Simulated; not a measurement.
# Na4N8P4, revPBE: a self-consistent calculation at fixed positions

Program: an electronic-structure code (development build), plane waves with its own PAW datasets. The cell is a slab in vacuum. It was generated, and needn't be a real material.

## Input

Lengths are in Å, energies in eV and positions fractional. Keys for the starting density, mixing and convergence are left out.

```yaml
crystal:
  lattice:
    - [4.924049, 0.0, 0.0]
    - [-0.001999, -4.920569, 0.0]
    - [0.0, 0.0, 23.17975039]
  atoms:
    - { symbol: Na, position: [0.319013, 0.698457, 0.41258738] }
    - { symbol: Na, position: [0.823744, 0.193619, 0.55741947] }
    - { symbol: Na, position: [0.815649, 0.686282, 0.47829457] }
    - { symbol: Na, position: [0.292196, 0.180288, 0.62738356] }
    - { symbol: "N", position: [0.055821, 0.315267, 0.44836928] }
    - { symbol: "N", position: [0.551035, 0.816271, 0.60178571] }
    - { symbol: "N", position: [0.676815, 0.43252, 0.36669938] }
    - { symbol: "N", position: [0.196343, 0.925139, 0.51912146] }
    - { symbol: "N", position: [0.553472, 0.067242, 0.44381743] }
    - { symbol: "N", position: [0.05758, 0.562402, 0.59423334] }
    - { symbol: "N", position: [0.957553, 0.935351, 0.3734912] }
    - { symbol: "N", position: [0.448614, 0.438089, 0.52161204] }
    - { symbol: P, position: [0.82202, 0.199093, 0.40555839] }
    - { symbol: P, position: [0.33226, 0.697554, 0.55512104] }
    - { symbol: P, position: [0.316625, 0.187009, 0.47798887] }
    - { symbol: P, position: [0.825383, 0.672148, 0.63330062] }
kpoints:
  mp_grid: { grid: [4, 4, 1], shift: [0.5, 0.5, 0.0] }
magnetization:
  spin_polarized: false
scf:
  occupations: { method: fermi_dirac }
  lower_state_search: "off"
hamiltonian:
  pseudopotentials: { kind: paw }
  xc: revpbe
efield:
  axis: 3
  dipole_correction: true
  amplitude: -0.143
basis:
  ecutwfc: 420
```

## Result

- Free energy: -12066.0629 eV per cell, -754.1289 eV per atom (its zero depends on the PAW datasets)
- Energy extrapolated to zero smearing: -12065.9289 eV per cell
- Valence electrons: 96
- k-points at the start of the run: 8
- Spin: not polarised

Electrons near each atom are the smooth valence density's integral over a sphere (radii in Å: Na 1.40, N 1.02, P 1.39). The spheres may overlap, only waves up to 11 Å⁻¹ are summed, and the values aren't ionic charges.

| Atom | Electrons |
|---|---|
| Na 1 | 8.48 |
| Na 2 | 8.48 |
| Na 3 | 8.51 |
| Na 4 | 8.36 |
| N 5 | 5.42 |
| N 6 | 5.26 |
| N 7 | 4.72 |
| N 8 | 5.40 |
| N 9 | 5.39 |
| N 10 | 5.31 |
| N 11 | 4.73 |
| N 12 | 5.33 |
| P 13 | 7.57 |
| P 14 | 7.87 |
| P 15 | 7.84 |
| P 16 | 6.03 |

Long-wave Fourier components of the smooth valence density, as its integral over the cell times exp(-iG·r), in electrons:

| h k l | d, Å | Re | Im |
|---|---|---|---|
| 0 0 1 | 23.180 | -82.0 | 1.97 |
| 0 0 2 | 11.590 | 47.5 | -2.20 |
| 0 0 3 | 7.727 | -10.4 | 0.37 |
| 0 0 4 | 5.795 | -13.3 | 2.34 |
| 1 0 0 | 4.924 | 0.84 | -0.93 |
| 0 1 0 | 4.921 | -0.13 | 0.54 |
| 1 0 1 | 4.817 | 3.92 | 0.16 |
| 1 0 -1 | 4.817 | -5.09 | 2.09 |
| 0 1 1 | 4.813 | 1.83 | 0.11 |
| 0 1 -1 | 4.813 | -1.53 | -1.27 |
| 0 0 5 | 4.636 | 18.1 | -4.34 |
| 1 0 2 | 4.532 | -5.43 | 0.00 |
| 1 0 -2 | 4.532 | 5.67 | -2.19 |
| 0 1 2 | 4.529 | -3.41 | -0.23 |

This state isn't known to be the ground state.
